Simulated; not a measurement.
# Sb4Pr2Pd2, r2SCAN +U: a self-consistent calculation at fixed positions

Program: an electronic-structure code (development build), plane waves with its own PAW datasets. The cell matches entry 1526712 of the Crystallography Open Database, at 0.980 times its volume per atom.

## Input

Lengths are in Å, energies in eV and positions fractional. Keys for the starting density, mixing and convergence are left out.

```yaml
crystal:
  lattice:
    - [4.44642083, 0.0, 0.0]
    - [0.0, 4.44642083, 0.0]
    - [0.0, 0.0, 9.75353537]
  atoms:
    - { symbol: Sb, position: [0.75, 0.25, 0.5] }
    - { symbol: Sb, position: [0.25, 0.75, 0.5] }
    - { symbol: Sb, position: [0.25, 0.25, 0.6564] }
    - { symbol: Sb, position: [0.75, 0.75, 0.3436] }
    - { symbol: Pr, position: [0.25, 0.25, 0.2622], spin: 2.0 }
    - { symbol: Pr, position: [0.75, 0.75, 0.7378], spin: 2.0 }
    - { symbol: Pd, position: [0.75, 0.25, 0.0], spin: 1.0 }
    - { symbol: Pd, position: [0.25, 0.75, 0.0], spin: 1.0 }
kpoints:
  mp_grid: { grid: [4, 4, 2], shift: [0.0, 0.0, 0.5] }
magnetization:
  spin_polarized: true
scf:
  occupations: { method: fermi_dirac }
hamiltonian:
  pseudopotentials: { kind: paw }
  xc: r2scan
  hubbard:
    projectors: all-electron-ortho-atomic
    sites: [{ species: Pd, l: d, u: 2.52, j: 0.62 }]
basis:
  ecutwfc: 500
```

## Result

- Free energy: -53860.4721 eV per cell, -6732.5590 eV per atom (its zero depends on the PAW datasets)
- Energy extrapolated to zero smearing: -53860.3127 eV per cell
- Valence electrons: 122
- k-points at the start of the run: 16 (the crystal's symmetry wasn't imposed)
- Spin: collinear
- Total spin moment of the cell: about 5.3 μB

Electrons near each atom are the smooth valence density's integral over a sphere (radii in Å: Sb 1.40, Pr 1.40, Pd 1.40). The spheres may overlap, only waves up to 11 Å⁻¹ are summed, and the values aren't ionic charges. The spin moments are the program's own, from other spheres that don't overlap.

| Atom | Electrons | Spin moment, μB |
|---|---|---|
| Sb 1 | 13.60 | 0.02 |
| Sb 2 | 13.60 | 0.02 |
| Sb 3 | 13.45 | 0.03 |
| Sb 4 | 13.45 | 0.03 |
| Pr 5 | 10.53 | 2.34 |
| Pr 6 | 10.53 | 2.33 |
| Pd 7 | 17.06 | -0.01 |
| Pd 8 | 17.06 | -0.01 |

Long-wave Fourier components of the smooth valence density, as its integral over the cell times exp(-iG·r), in electrons:

| h k l | d, Å | Re | Im |
|---|---|---|---|
| 0 0 1 | 9.754 | -11.1 | 0.00 |
| 0 0 2 | 4.877 | 27.3 | 0.00 |
| 0 1 1 | 4.046 | 2.43 | 0.00 |
| 0 1 -1 | 4.046 | -2.43 | 0.00 |
| 1 0 1 | 4.046 | 2.45 | 0.00 |
| 1 0 -1 | 4.046 | -2.45 | 0.00 |
| 0 1 2 | 3.286 | -15.4 | 0.00 |
| 0 1 -2 | 3.286 | 15.4 | 0.00 |
| 1 0 2 | 3.286 | -15.4 | 0.00 |
| 1 0 -2 | 3.286 | 15.4 | 0.00 |
| 0 0 3 | 3.251 | 27.6 | 0.00 |
| 1 1 0 | 3.144 | 12.2 | 0.00 |
| 1 -1 0 | 3.144 | -12.2 | 0.00 |
| 1 1 1 | 2.993 | 16.4 | 0.00 |

This state isn't known to be the ground state. An open f shell has many self-consistent states, and a run often ends in a higher one.
